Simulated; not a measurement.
# Be3F6Cl6Mg3, PBE: a self-consistent calculation at fixed positions

Program: an electronic-structure code (development build), plane waves with its own PAW datasets. The cell is a stack of two films. It was generated, and needn't be a real material.

## Input

Lengths are in Å, energies in eV and positions fractional. Keys for the starting density, mixing and convergence are left out.

```yaml
crystal:
  lattice:
    - [6.400318, -0.119146, -0.010903]
    - [0.853251, -4.091587, -0.008078]
    - [-0.020619, 0.020466, 12.68054]
  atoms:
    - { symbol: Be, position: [0.569795, 0.69188, 0.087345] }
    - { symbol: Be, position: [0.154684, 0.679943, 0.026842] }
    - { symbol: Be, position: [0.968327, 0.281504, 0.14674] }
    - { symbol: F, position: [0.738599, 0.416213, 0.133867] }
    - { symbol: F, position: [0.494508, 0.907304, 0.20189] }
    - { symbol: F, position: [0.063018, 0.528348, 0.126978] }
    - { symbol: F, position: [0.062553, 0.026822, 0.04497] }
    - { symbol: F, position: [0.392624, 0.582504, 0.040986] }
    - { symbol: F, position: [0.022179, 0.137638, 0.286676] }
    - { symbol: Cl, position: [0.919387, 0.318727, 0.528481] }
    - { symbol: Cl, position: [0.917717, 0.828715, 0.741882] }
    - { symbol: Cl, position: [0.916164, 0.323558, 0.954516] }
    - { symbol: Cl, position: [0.451088, 0.321546, 0.384253] }
    - { symbol: Cl, position: [0.459843, 0.812969, 0.598448] }
    - { symbol: Cl, position: [0.451141, 0.332948, 0.812956] }
    - { symbol: Mg, position: [0.682358, 0.825758, 0.455457] }
    - { symbol: Mg, position: [0.690331, 0.323409, 0.670098] }
    - { symbol: Mg, position: [0.683969, 0.820399, 0.882765] }
kpoints:
  mp_grid: { grid: [3, 5, 2], shift: [0.5, 0.5, 0.5] }
magnetization:
  spin_polarized: false
scf:
  occupations: { method: fermi_dirac }
  lower_state_search: "off"
hamiltonian:
  pseudopotentials: { kind: paw }
  xc: pbe
basis:
  ecutwfc: 420
```

## Result

- Free energy: -17391.3649 eV per cell, -966.1869 eV per atom (its zero depends on the PAW datasets)
- Energy extrapolated to zero smearing: -17391.3095 eV per cell
- Valence electrons: 120
- k-points at the start of the run: 15
- Spin: not polarised

Electrons near each atom are the smooth valence density's integral over a sphere (radii in Å: Be 1.31, F 0.96, Cl 1.28, Mg 1.40). The spheres may overlap, only waves up to 11 Å⁻¹ are summed, and the values aren't ionic charges.

| Atom | Electrons |
|---|---|
| Be 1 | 4.83 |
| Be 2 | 5.20 |
| Be 3 | 6.23 |
| F 4 | 6.87 |
| F 5 | 6.64 |
| F 6 | 6.91 |
| F 7 | 6.95 |
| F 8 | 6.86 |
| F 9 | 6.61 |
| Cl 10 | 6.26 |
| Cl 11 | 6.28 |
| Cl 12 | 6.55 |
| Cl 13 | 6.14 |
| Cl 14 | 6.28 |
| Cl 15 | 6.26 |
| Mg 16 | 8.85 |
| Mg 17 | 9.13 |
| Mg 18 | 9.00 |

Long-wave Fourier components of the smooth valence density, as its integral over the cell times exp(-iG·r), in electrons:

| h k l | d, Å | Re | Im |
|---|---|---|---|
| 0 0 1 | 12.680 | 12.1 | -2.31 |
| 0 0 2 | 6.340 | 6.73 | -12.7 |
| 1 0 0 | 6.241 | -4.68 | 24.0 |
| 1 0 -1 | 5.605 | 23.0 | -1.37 |
| 1 0 1 | 5.594 | -2.44 | -14.0 |
| 1 0 -2 | 4.454 | 5.64 | 5.41 |
| 1 0 2 | 4.442 | 0.45 | -5.88 |
| 0 0 3 | 4.227 | -5.15 | -9.27 |
| 0 1 0 | 4.075 | -3.52 | -2.39 |
| 0 1 -1 | 3.883 | -4.52 | 4.42 |
| 0 1 1 | 3.876 | -10.5 | 2.70 |
| 1 1 0 | 3.823 | 1.81 | -13.8 |
| 1 1 -1 | 3.665 | 17.0 | -4.77 |
| 1 1 1 | 3.656 | -5.90 | 1.83 |

This state isn't known to be the ground state.
